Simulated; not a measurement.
# YIr2Si2, r2SCAN: a self-consistent calculation at fixed positions

Program: an electronic-structure code (development build), plane waves with its own PAW datasets. The cell is disordered. It was generated, and needn't be a real material.

## Input

Lengths are in Å, energies in eV and positions fractional. Keys for the starting density, mixing and convergence are left out.

```yaml
crystal:
  lattice:
    - [4.024029, 0.576585, 0.244276]
    - [-0.043986, 4.964081, -0.804838]
    - [0.030832, 0.45249, 4.590935]
  atoms:
    - { symbol: "Y", position: [0.235993, 0.470025, 0.347819] }
    - { symbol: Ir, position: [0.687941, 0.470618, 0.813374] }
    - { symbol: Ir, position: [0.764167, 0.962057, 0.524932] }
    - { symbol: Si, position: [0.979038, 0.838938, 0.99206] }
    - { symbol: Si, position: [0.225866, 0.179297, 0.82455] }
kpoints:
  mp_grid: { grid: [5, 4, 4], shift: [0.0, 0.0, 0.5] }
magnetization:
  spin_polarized: false
scf:
  occupations: { method: fermi_dirac, width: 0.0137 }
  lower_state_search: "off"
hamiltonian:
  pseudopotentials: { kind: paw }
  xc: r2scan
basis:
  ecutwfc: 500
```

## Result

- Free energy: -29036.4859 eV per cell, -5807.2972 eV per atom (its zero depends on the PAW datasets)
- Energy extrapolated to zero smearing: -29036.4854 eV per cell
- Valence electrons: 53
- k-points at the start of the run: 40
- Spin: not polarised

Electrons near each atom are the smooth valence density's integral over a sphere (radii in Å: Y 1.40, Ir 1.40, Si 1.40). The spheres may overlap, only waves up to 11 Å⁻¹ are summed, and the values aren't ionic charges.

| Atom | Electrons |
|---|---|
| Y 1 | 8.99 |
| Ir 2 | 16.10 |
| Ir 3 | 15.99 |
| Si 4 | 3.64 |
| Si 5 | 3.77 |

Long-wave Fourier components of the smooth valence density, as its integral over the cell times exp(-iG·r), in electrons:

| h k l | d, Å | Re | Im |
|---|---|---|---|
| 0 1 0 | 4.979 | -5.59 | -0.89 |
| 0 0 1 | 4.586 | -9.11 | 10.4 |
| 1 0 0 | 4.026 | -0.76 | 15.4 |
| 0 1 -1 | 3.503 | -12.5 | 0.93 |
| 1 1 0 | 3.346 | 2.18 | 7.74 |
| 0 1 1 | 3.257 | -8.67 | -5.11 |
| 1 0 1 | 3.168 | -15.5 | -7.53 |
| 1 -1 0 | 2.953 | 7.33 | 3.61 |
| 1 0 -1 | 2.901 | 11.4 | -0.04 |
| 1 1 1 | 2.735 | 13.6 | -9.16 |
| 1 1 -1 | 2.672 | -5.47 | -18.2 |
| 1 -1 1 | 2.615 | 8.52 | -12.1 |
| 0 2 0 | 2.489 | 18.0 | 8.23 |
| 1 -1 -1 | 2.369 | -10.4 | -14.1 |

This state isn't known to be the ground state.
